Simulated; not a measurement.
# FeF6Rb2K, a composed functional: a self-consistent calculation at fixed positions

Program: an electronic-structure code (development build), plane waves with its own PAW datasets. The cell is strained, with displaced atoms. It was generated, and needn't be a real material.

## Input

Lengths are in Å, energies in eV and positions fractional. Keys for the starting density, mixing and convergence are left out.

```yaml
crystal:
  lattice:
    - [0.004008, 4.463039, 4.480068]
    - [4.347083, 0.062899, 4.421177]
    - [4.382026, 4.439092, 0.027956]
  atoms:
    - { symbol: Fe, position: [0.96433, 0.030248, 0.026988] }
    - { symbol: F, position: [0.772199, 0.237065, 0.215471] }
    - { symbol: F, position: [0.179869, 0.778219, 0.248632] }
    - { symbol: F, position: [0.228989, 0.793951, 0.778896] }
    - { symbol: F, position: [0.757583, 0.208412, 0.792515] }
    - { symbol: F, position: [0.227714, 0.206118, 0.761058] }
    - { symbol: F, position: [0.794378, 0.77759, 0.227538] }
    - { symbol: Rb, position: [0.270439, 0.233285, 0.228975] }
    - { symbol: Rb, position: [0.736208, 0.784946, 0.751383] }
    - { symbol: K, position: [0.498217, 0.462376, 0.517348] }
kpoints:
  mp_grid: { grid: [4, 4, 4], shift: [0.5, 0.0, 0.5] }
magnetization:
  spin_polarized: false
scf:
  occupations: { method: fermi_dirac, width: 0.0108 }
  lower_state_search: "off"
hamiltonian:
  pseudopotentials: { kind: paw }
  xc: { exchange: r2scan, correlation: pbe }
basis:
  ecutwfc: 500
```

## Result

- Free energy: -17450.3444 eV per cell, -1745.0344 eV per atom (its zero depends on the PAW datasets)
- Energy extrapolated to zero smearing: -17450.3367 eV per cell
- Valence electrons: 85
- k-points at the start of the run: 32
- Spin: not polarised

Electrons near each atom are the smooth valence density's integral over a sphere (radii in Å: Fe 1.40, F 0.96, Rb 1.40, K 1.40). The spheres may overlap, only waves up to 11 Å⁻¹ are summed, and the values aren't ionic charges.

| Atom | Electrons |
|---|---|
| Fe 1 | 16.51 |
| F 2 | 6.82 |
| F 3 | 6.74 |
| F 4 | 6.71 |
| F 5 | 6.75 |
| F 6 | 6.74 |
| F 7 | 6.74 |
| Rb 8 | 7.46 |
| Rb 9 | 7.47 |
| K 10 | 7.97 |

Long-wave Fourier components of the smooth valence density, as its integral over the cell times exp(-iG·r), in electrons:

| h k l | d, Å | Re | Im |
|---|---|---|---|
| 1 1 1 | 5.123 | 14.5 | -2.65 |
| 1 0 0 | 5.117 | 12.5 | 3.28 |
| 0 0 1 | 5.081 | 13.2 | -1.49 |
| 0 1 0 | 5.027 | 16.8 | -4.17 |
| 1 1 0 | 4.436 | 21.1 | 4.97 |
| 1 0 1 | 4.419 | 21.3 | -1.48 |
| 0 1 1 | 4.362 | 20.7 | -2.88 |
| 2 1 1 | 3.162 | 17.1 | -2.17 |
| 1 0 -1 | 3.122 | 13.7 | 9.29 |
| 1 1 2 | 3.118 | 14.7 | -1.40 |
| 0 1 -1 | 3.100 | 15.0 | -2.76 |
| 1 2 1 | 3.099 | 15.4 | 0.55 |
| 1 -1 0 | 3.091 | 14.4 | -0.19 |
| 2 1 0 | 2.688 | 3.35 | 3.12 |

This state isn't known to be the ground state.
